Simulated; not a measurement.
# Rb2Pa2F12, PBE: a self-consistent calculation at fixed positions

Program: an electronic-structure code (development build), plane waves with its own PAW datasets. The cell matches entry 1008938 of the Crystallography Open Database, at 1.032 times its volume per atom.

## Input

Lengths are in Å, energies in eV and positions fractional. Keys for the starting density, mixing and convergence are left out.

```yaml
crystal:
  lattice:
    - [4.06624, 6.075386, 0.0]
    - [4.06624, -6.075386, 0.0]
    - [0.0, 0.0, -5.9221]
  atoms:
    - { symbol: Rb, position: [0.25, 0.75, 0.5468] }
    - { symbol: Rb, position: [0.75, 0.25, 0.4532] }
    - { symbol: Pa, position: [0.5, 0.0, 0.0] }
    - { symbol: Pa, position: [0.0, 0.5, 0.0] }
    - { symbol: F, position: [0.4294, 0.5706, 0.8541] }
    - { symbol: F, position: [0.0706, 0.9294, 0.8541] }
    - { symbol: F, position: [0.5706, 0.4294, 0.1459] }
    - { symbol: F, position: [0.9294, 0.0706, 0.1459] }
    - { symbol: F, position: [0.6855, 0.9263, 0.7524] }
    - { symbol: F, position: [0.8145, 0.5737, 0.7524] }
    - { symbol: F, position: [0.9263, 0.6855, 0.2476] }
    - { symbol: F, position: [0.5737, 0.8145, 0.2476] }
    - { symbol: F, position: [0.3145, 0.0737, 0.2476] }
    - { symbol: F, position: [0.1855, 0.4263, 0.2476] }
    - { symbol: F, position: [0.0737, 0.3145, 0.7524] }
    - { symbol: F, position: [0.4263, 0.1855, 0.7524] }
kpoints:
  mp_grid: { grid: [3, 3, 3], shift: [0.5, 0.5, 0.5] }
magnetization:
  spin_polarized: false
scf:
  occupations: { method: fermi_dirac }
  lower_state_search: "off"
hamiltonian:
  pseudopotentials: { kind: paw }
  xc: pbe
basis:
  ecutwfc: 420
```

## Result

- Free energy: -43538.5314 eV per cell, -2721.1582 eV per atom (its zero depends on the PAW datasets)
- Energy extrapolated to zero smearing: -43538.4640 eV per cell
- Valence electrons: 128
- k-points at the start of the run: 8
- Spin: not polarised

Electrons near each atom are the smooth valence density's integral over a sphere (radii in Å: Rb 1.40, Pa 1.40, F 0.96). The spheres may overlap, only waves up to 11 Å⁻¹ are summed, and the values aren't ionic charges.

| Atom | Electrons |
|---|---|
| Rb 1 | 7.49 |
| Rb 2 | 7.49 |
| Pa 3 | 9.60 |
| Pa 4 | 9.60 |
| F 5 | 6.53 |
| F 6 | 6.53 |
| F 7 | 6.53 |
| F 8 | 6.53 |
| F 9 | 6.62 |
| F 10 | 6.62 |
| F 11 | 6.62 |
| F 12 | 6.62 |
| F 13 | 6.62 |
| F 14 | 6.62 |
| F 15 | 6.62 |
| F 16 | 6.62 |

Long-wave Fourier components of the smooth valence density, as the integral over the cell of the density times exp(-iG·r), in electrons:

| h k l | d, Å | Re | Im |
|---|---|---|---|
| 1 -1 0 | 6.075 | -12.5 | 0.00 |
| 0 0 1 | 5.922 | 22.3 | 0.00 |
| 0 1 1 | 4.454 | -0.32 | 0.00 |
| 0 1 -1 | 4.454 | 0.32 | 0.00 |
| 1 0 1 | 4.454 | 0.32 | 0.00 |
| 1 0 -1 | 4.454 | -0.32 | 0.00 |
| 1 -1 1 | 4.241 | 6.44 | 0.00 |
| 1 -1 -1 | 4.241 | 6.44 | 0.00 |
| 1 1 0 | 4.066 | -15.4 | 0.00 |
| 0 2 0 | 3.379 | 14.4 | 0.00 |
| 2 0 0 | 3.379 | 14.4 | 0.00 |
| 1 1 1 | 3.352 | -6.71 | 0.00 |
| 1 1 -1 | 3.352 | -6.71 | 0.00 |
| 1 -2 1 | 3.092 | 3.11 | 0.00 |

This state isn't known to be the ground state.
